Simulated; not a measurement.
# As2Mg2Na2, a composed functional: a self-consistent calculation at fixed positions

Program: an electronic-structure code (development build), plane waves with its own PAW datasets. The cell matches entry 8103917 of the Crystallography Open Database, at 1.008 times its volume per atom.

## Input

Lengths are in Å, energies in eV and positions fractional. Keys for the starting density, mixing and convergence are left out.

```yaml
crystal:
  lattice:
    - [4.428309, 0.0, 0.0]
    - [0.0, 4.428309, 0.0]
    - [0.0, 0.0, 7.148255]
  atoms:
    - { symbol: As, position: [0.25, 0.25, 0.21441] }
    - { symbol: As, position: [0.75, 0.75, 0.78559] }
    - { symbol: Mg, position: [0.75, 0.25, 0.0] }
    - { symbol: Mg, position: [0.25, 0.75, 0.0] }
    - { symbol: Na, position: [0.25, 0.25, 0.63048] }
    - { symbol: Na, position: [0.75, 0.75, 0.36952] }
kpoints:
  mp_grid: { grid: [2, 2, 2], shift: [0, 0, 0] }
magnetization:
  spin_polarized: false
scf:
  occupations: { method: fermi_dirac }
hamiltonian:
  pseudopotentials: { kind: paw }
  xc: { exchange: pbe, correlation: pbe, exx: { coeff: 0.447 } }
basis:
  ecutwfc: 420
```

## Result

The hybrid ran on the mesh above. Its free energy and density were then corrected to a 4×4×3 mesh, by adding the change that a PBE run showed between the two meshes.

- Free energy: -16544.1388 eV per cell, -2757.3565 eV per atom (its zero depends on the PAW datasets)
- Valence electrons: 68
- k-points at the start of the run: 6
- Spin: not polarised

Electrons near each atom are the smooth valence density's integral over a sphere (radii in Å: As 1.40, Mg 1.40, Na 1.40). The spheres may overlap, only waves up to 11 Å⁻¹ are summed, and the values aren't ionic charges.

| Atom | Electrons |
|---|---|
| As 1 | 14.15 |
| As 2 | 14.15 |
| Mg 3 | 9.01 |
| Mg 4 | 9.01 |
| Na 5 | 8.19 |
| Na 6 | 8.19 |

Long-wave Fourier components of the smooth valence density, as its integral over the cell times exp(-iG·r), in electrons:

| h k l | d, Å | Re | Im |
|---|---|---|---|
| 0 0 1 | 7.148 | 13.2 | 0.00 |
| 0 1 1 | 3.764 | -12.1 | 0.00 |
| 0 1 -1 | 3.764 | 12.1 | 0.00 |
| 1 0 1 | 3.764 | -12.1 | 0.00 |
| 1 0 -1 | 3.764 | 12.1 | 0.00 |
| 0 0 2 | 3.574 | -6.11 | 0.00 |
| 1 1 0 | 3.131 | -19.9 | 0.00 |
| 1 -1 0 | 3.131 | 19.9 | 0.00 |
| 1 1 1 | 2.868 | 18.4 | 0.00 |
| 1 1 -1 | 2.868 | 18.4 | 0.00 |
| 1 -1 1 | 2.868 | -18.4 | 0.00 |
| 1 -1 -1 | 2.868 | -18.4 | 0.00 |
| 0 1 2 | 2.781 | -21.2 | 0.00 |
| 0 1 -2 | 2.781 | 21.2 | 0.00 |

This state isn't known to be the ground state.
